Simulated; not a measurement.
# O2S2La2Cu2, PBE with spin-orbit coupling: a self-consistent calculation at fixed positions

Program: an electronic-structure code (development build), plane waves with its own PAW datasets. The cell is strained, with displaced atoms. It was generated, and needn't be a real material.

## Input

Lengths are in Å, energies in eV and positions fractional. Keys for the starting density, mixing and convergence are left out.

```yaml
crystal:
  lattice:
    - [3.933876, -0.029061, 0.002735]
    - [-0.029061, 3.964588, -0.037343]
    - [0.005828, -0.07959, 8.504216]
  atoms:
    - { symbol: O, position: [0.262172, 0.725371, 0.008808] }
    - { symbol: O, position: [0.732003, 0.233351, 0.981108] }
    - { symbol: S, position: [0.355719, 0.223963, 0.678078] }
    - { symbol: S, position: [0.767493, 0.720814, 0.35761] }
    - { symbol: La, position: [0.286812, 0.237547, 0.137853] }
    - { symbol: La, position: [0.738299, 0.737316, 0.840708] }
    - { symbol: Cu, position: [0.252005, 0.731146, 0.505127], spin: 1, spin_axis: [0.00069, -0.00936, 0.99996] }
    - { symbol: Cu, position: [0.734595, 0.27892, 0.512656], spin: 1, spin_axis: [0.00069, -0.00936, 0.99996] }
kpoints:
  mp_grid: { grid: [5, 5, 2], shift: [0.0, 0.0, 0.5] }
magnetization:
  noncollinear: true
  spin_orbit: true
scf:
  occupations: { method: fermi_dirac }
hamiltonian:
  pseudopotentials: { kind: paw_fr }
  xc: pbe
basis:
  ecutwfc: 420
```

## Result

- Free energy: -28711.3331 eV per cell, -3588.9166 eV per atom (its zero depends on the PAW datasets)
- Energy extrapolated to zero smearing: -28711.3331 eV per cell
- Valence electrons: 84
- k-points at the start of the run: 50
- Spin: spinor wavefunctions, with every site's spin moment under 0.01 μB

Electrons near each atom are the smooth valence density's integral over a sphere (radii in Å: O 0.95, S 1.32, La 1.40, Cu 1.40). The spheres may overlap, only waves up to 11 Å⁻¹ are summed, and the values aren't ionic charges.

| Atom | Electrons |
|---|---|
| O 1 | 5.74 |
| O 2 | 5.76 |
| S 3 | 5.63 |
| S 4 | 5.50 |
| La 5 | 8.41 |
| La 6 | 8.35 |
| Cu 7 | 18.67 |
| Cu 8 | 18.96 |

Long-wave Fourier components of the smooth valence density, as the integral over the cell of the density times exp(-iG·r), in electrons:

| h k l | d, Å | Re | Im |
|---|---|---|---|
| 0 0 1 | 8.503 | -19.4 | 3.84 |
| 0 0 2 | 4.252 | 36.1 | -2.74 |
| 0 1 0 | 3.964 | -5.20 | 0.11 |
| 1 0 0 | 3.934 | -6.48 | 0.83 |
| 0 1 -1 | 3.619 | 5.78 | -1.57 |
| 1 0 1 | 3.572 | -4.40 | -3.16 |
| 1 0 -1 | 3.568 | 5.30 | 0.47 |
| 0 1 1 | 3.567 | 3.49 | -1.22 |
| 0 1 -2 | 2.927 | 6.96 | 1.01 |
| 1 0 2 | 2.889 | -12.4 | 1.53 |
| 1 0 -2 | 2.886 | 9.97 | -2.88 |
| 0 1 2 | 2.872 | -15.7 | -0.22 |
| 0 0 3 | 2.834 | -21.8 | 2.54 |
| 1 -1 0 | 2.813 | -25.3 | -4.70 |

This state isn't known to be the ground state.
